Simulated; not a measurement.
# ReO6MgSr2C, PBE with spin-orbit coupling: a self-consistent calculation at fixed positions

Program: an electronic-structure code (development build), plane waves with its own PAW datasets. The cell is a crystal's, with a point defect. It was generated, and needn't be a real material.

## Input

Lengths are in Å, energies in eV and positions fractional. Keys for the starting density, mixing and convergence are left out.

```yaml
crystal:
  lattice:
    - [0.01794, 5.609658, -0.002513]
    - [5.613742, 0.01794, -0.031893]
    - [2.838521, 2.815586, -3.979635]
  atoms:
    - { symbol: Re, position: [0.992148, 0.990371, 0.015389] }
    - { symbol: O, position: [0.259255, 0.251968, 0.998281] }
    - { symbol: O, position: [0.233708, 0.73584, 0.019474] }
    - { symbol: O, position: [0.75445, 0.756938, 0.012528] }
    - { symbol: O, position: [0.746274, 0.258671, 0.013695] }
    - { symbol: Mg, position: [0.497046, 0.497423, 0.982474] }
    - { symbol: O, position: [0.235584, 0.235761, 0.523811] }
    - { symbol: O, position: [0.749885, 0.757884, 0.483797] }
    - { symbol: Sr, position: [0.746636, 0.24572, 0.499324] }
    - { symbol: Sr, position: [0.24699, 0.743812, 0.499527] }
    - { symbol: C, position: [0.817045, 0.824073, 0.677589] }
kpoints:
  mp_grid: { grid: [4, 4, 5], shift: [0.5, 0.0, 0.5] }
magnetization:
  noncollinear: true
  spin_orbit: true
scf:
  occupations: { method: gaussian, width: 0.2993 }
hamiltonian:
  pseudopotentials: { kind: paw_fr }
  xc: pbe
total_charge: 1
basis:
  ecutwfc: 420
```

## Result

- Free energy: -23574.7718 eV per cell, -2143.1611 eV per atom (its zero depends on the PAW datasets)
- Energy extrapolated to zero smearing: -23574.6850 eV per cell
- Valence electrons: 84
- k-points at the start of the run: 40
- Spin: spinor wavefunctions, with every site's spin moment under 0.01 μB

Electrons near each atom are the smooth valence density's integral over a sphere (radii in Å: Re 1.40, O 0.95, Mg 1.40, Sr 1.40, C 1.06). The spheres may overlap, only waves up to 11 Å⁻¹ are summed, and the values aren't ionic charges.

| Atom | Electrons |
|---|---|
| Re 1 | 14.42 |
| O 2 | 5.67 |
| O 3 | 5.68 |
| O 4 | 5.77 |
| O 5 | 5.66 |
| Mg 6 | 10.61 |
| O 7 | 5.65 |
| O 8 | 5.86 |
| Sr 9 | 8.19 |
| Sr 10 | 8.14 |
| C 11 | 4.16 |

Long-wave Fourier components of the smooth valence density, as its integral over the cell times exp(-iG·r), in electrons:

| h k l | d, Å | Re | Im |
|---|---|---|---|
| 0 1 1 | 4.605 | 0.37 | -1.42 |
| 1 0 1 | 4.580 | 1.04 | -1.70 |
| 1 0 0 | 4.577 | 4.76 | 2.96 |
| 0 1 0 | 4.556 | 4.18 | 2.92 |
| 1 1 1 | 3.981 | 14.6 | -0.75 |
| 0 0 1 | 3.962 | 14.6 | 1.25 |
| 1 -1 0 | 3.955 | 18.6 | -0.19 |
| 1 1 2 | 2.821 | 16.8 | 1.65 |
| 1 -1 -1 | 2.810 | 13.5 | -3.72 |
| 0 2 1 | 2.807 | 13.2 | 1.47 |
| 2 0 1 | 2.805 | 13.3 | 0.94 |
| 1 1 0 | 2.796 | 13.2 | 3.91 |
| 1 -1 1 | 2.789 | 13.1 | 1.78 |
| 1 2 2 | 2.406 | -0.57 | 0.10 |

A later search on this cell and these settings reached a state 1.3 meV per atom lower, so the state above isn't the ground state.
